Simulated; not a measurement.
# Be2H2Br2, a composed functional: a self-consistent calculation at fixed positions

Program: an electronic-structure code (development build), plane waves with its own PAW datasets. The cell is a known structure type with other elements put in, then strained and with its atoms displaced. It was generated, and needn't be a real material.

## Input

Lengths are in Å, energies in eV and positions fractional. Keys for the starting density, mixing and convergence are left out.

```yaml
crystal:
  lattice:
    - [3.569928, 0.016177, 0.016017]
    - [0.016177, 3.549415, 0.006158]
    - [0.028535, 0.01097, 6.354754]
  atoms:
    - { symbol: Be, position: [0.003893, 0.511744, 0.144543] }
    - { symbol: Be, position: [0.492888, 0.022084, 0.852406] }
    - { symbol: H, position: [0.00794, 0.982939, 0.009849] }
    - { symbol: H, position: [0.51123, 0.492374, 0.005212] }
    - { symbol: Br, position: [0.990125, 0.508147, 0.701622] }
    - { symbol: Br, position: [0.501938, 0.994799, 0.316107] }
kpoints:
  mp_grid: { grid: [5, 5, 3], shift: [0.0, 0.5, 0.5] }
magnetization:
  spin_polarized: false
scf:
  occupations: { method: fermi_dirac, width: 0.0387 }
  lower_state_search: "off"
hamiltonian:
  pseudopotentials: { kind: paw }
  xc: { exchange: { b88: 0.37, rpw86: 0.63 }, correlation: lyp }
basis:
  ecutwfc: 420
```

## Result

- Free energy: -5834.7092 eV per cell, -972.4515 eV per atom (its zero depends on the PAW datasets)
- Energy extrapolated to zero smearing: -5834.7058 eV per cell
- Valence electrons: 20
- k-points at the start of the run: 38
- Spin: not polarised

Electrons near each atom are the smooth valence density's integral over a sphere (radii in Å: Be 1.31, H 0.66, Br 1.40). The spheres may overlap, only waves up to 11 Å⁻¹ are summed, and the values aren't ionic charges.

| Atom | Electrons |
|---|---|
| Be 1 | 1.19 |
| Be 2 | 1.19 |
| H 3 | 0.68 |
| H 4 | 0.68 |
| Br 5 | 6.12 |
| Br 6 | 6.11 |

Long-wave Fourier components of the smooth valence density, as its integral over the cell times exp(-iG·r), in electrons:

| h k l | d, Å | Re | Im |
|---|---|---|---|
| 0 0 1 | 6.354 | -0.48 | 0.14 |
| 1 0 0 | 3.570 | -0.03 | 0.24 |
| 0 1 0 | 3.549 | 0.02 | 0.32 |
| 0 0 2 | 3.177 | -3.24 | 0.37 |
| 1 0 1 | 3.124 | 0.20 | 5.09 |
| 0 1 1 | 3.103 | -0.29 | -5.25 |
| 1 0 -1 | 3.100 | 0.48 | -5.23 |
| 0 1 -1 | 3.094 | -0.40 | 5.11 |
| 1 1 0 | 2.528 | -2.84 | 0.04 |
| 1 -1 0 | 2.506 | -2.73 | -0.41 |
| 1 0 2 | 2.384 | -0.15 | -2.50 |
| 0 1 2 | 2.371 | 0.28 | 2.18 |
| 0 1 -2 | 2.363 | 0.12 | -2.31 |
| 1 0 -2 | 2.363 | -0.27 | 2.20 |

This state isn't known to be the ground state.
